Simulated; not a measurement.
# GeMg2Rh2NiSn, PBE: a self-consistent calculation at fixed positions

Program: an electronic-structure code (development build), plane waves with its own PAW datasets. The cell is a stack of two films. It was generated, and needn't be a real material.

## Input

Lengths are in Å, energies in eV and positions fractional. Keys for the starting density, mixing and convergence are left out.

```yaml
crystal:
  lattice:
    - [4.462774, 0.085897, 0.128271]
    - [-2.156998, 3.769291, -0.031575]
    - [0.234798, 0.068822, 8.219445]
  atoms:
    - { symbol: Ge, position: [0.897805, 0.237112, 0.395616] }
    - { symbol: Mg, position: [0.889322, 0.278106, 0.072896] }
    - { symbol: Mg, position: [0.529235, 0.56901, 0.292059] }
    - { symbol: Rh, position: [0.372438, 0.988275, 0.522178] }
    - { symbol: Rh, position: [0.733893, 0.682696, 0.773476] }
    - { symbol: Ni, position: [0.388637, 0.037052, 0.842834] }
    - { symbol: Sn, position: [0.066374, 0.395425, 0.667277] }
kpoints:
  mp_grid: { grid: [5, 5, 3], shift: [0.5, 0.5, 0.0] }
magnetization:
  spin_polarized: false
scf:
  occupations: { method: fermi_dirac }
  lower_state_search: "off"
hamiltonian:
  pseudopotentials: { kind: paw }
  xc: pbe
basis:
  ecutwfc: 420
```

## Result

- Free energy: -32810.6610 eV per cell, -4687.2373 eV per atom (its zero depends on the PAW datasets)
- Energy extrapolated to zero smearing: -32810.5581 eV per cell
- Valence electrons: 100
- k-points at the start of the run: 38
- Spin: not polarised

Electrons near each atom are the smooth valence density's integral over a sphere (radii in Å: Ge 1.40, Mg 1.40, Rh 1.40, Ni 1.38, Sn 1.40). The spheres may overlap, only waves up to 11 Å⁻¹ are summed, and the values aren't ionic charges.

| Atom | Electrons |
|---|---|
| Ge 1 | 13.39 |
| Mg 2 | 8.79 |
| Mg 3 | 8.96 |
| Rh 4 | 16.37 |
| Rh 5 | 16.22 |
| Ni 6 | 17.44 |
| Sn 7 | 12.57 |

Long-wave Fourier components of the smooth valence density, as its integral over the cell times exp(-iG·r), in electrons:

| h k l | d, Å | Re | Im |
|---|---|---|---|
| 0 0 1 | 8.209 | -14.8 | 22.3 |
| 0 0 2 | 4.104 | -10.3 | 14.2 |
| 1 0 0 | 3.911 | -5.69 | 2.89 |
| 0 1 0 | 3.810 | 6.80 | -12.1 |
| 1 -1 0 | 3.784 | -15.2 | 0.16 |
| 1 0 1 | 3.613 | 5.94 | 1.23 |
| 1 -1 1 | 3.490 | 22.3 | -8.39 |
| 0 1 1 | 3.476 | -11.1 | 11.4 |
| 1 0 -1 | 3.454 | -9.30 | 10.9 |
| 0 1 -1 | 3.436 | 8.63 | -6.46 |
| 1 -1 -1 | 3.384 | -11.6 | -4.15 |
| 1 0 2 | 2.917 | 2.83 | -23.3 |
| 1 -1 2 | 2.840 | -12.2 | 4.12 |
| 0 1 2 | 2.814 | 15.0 | -1.85 |

This state isn't known to be the ground state.
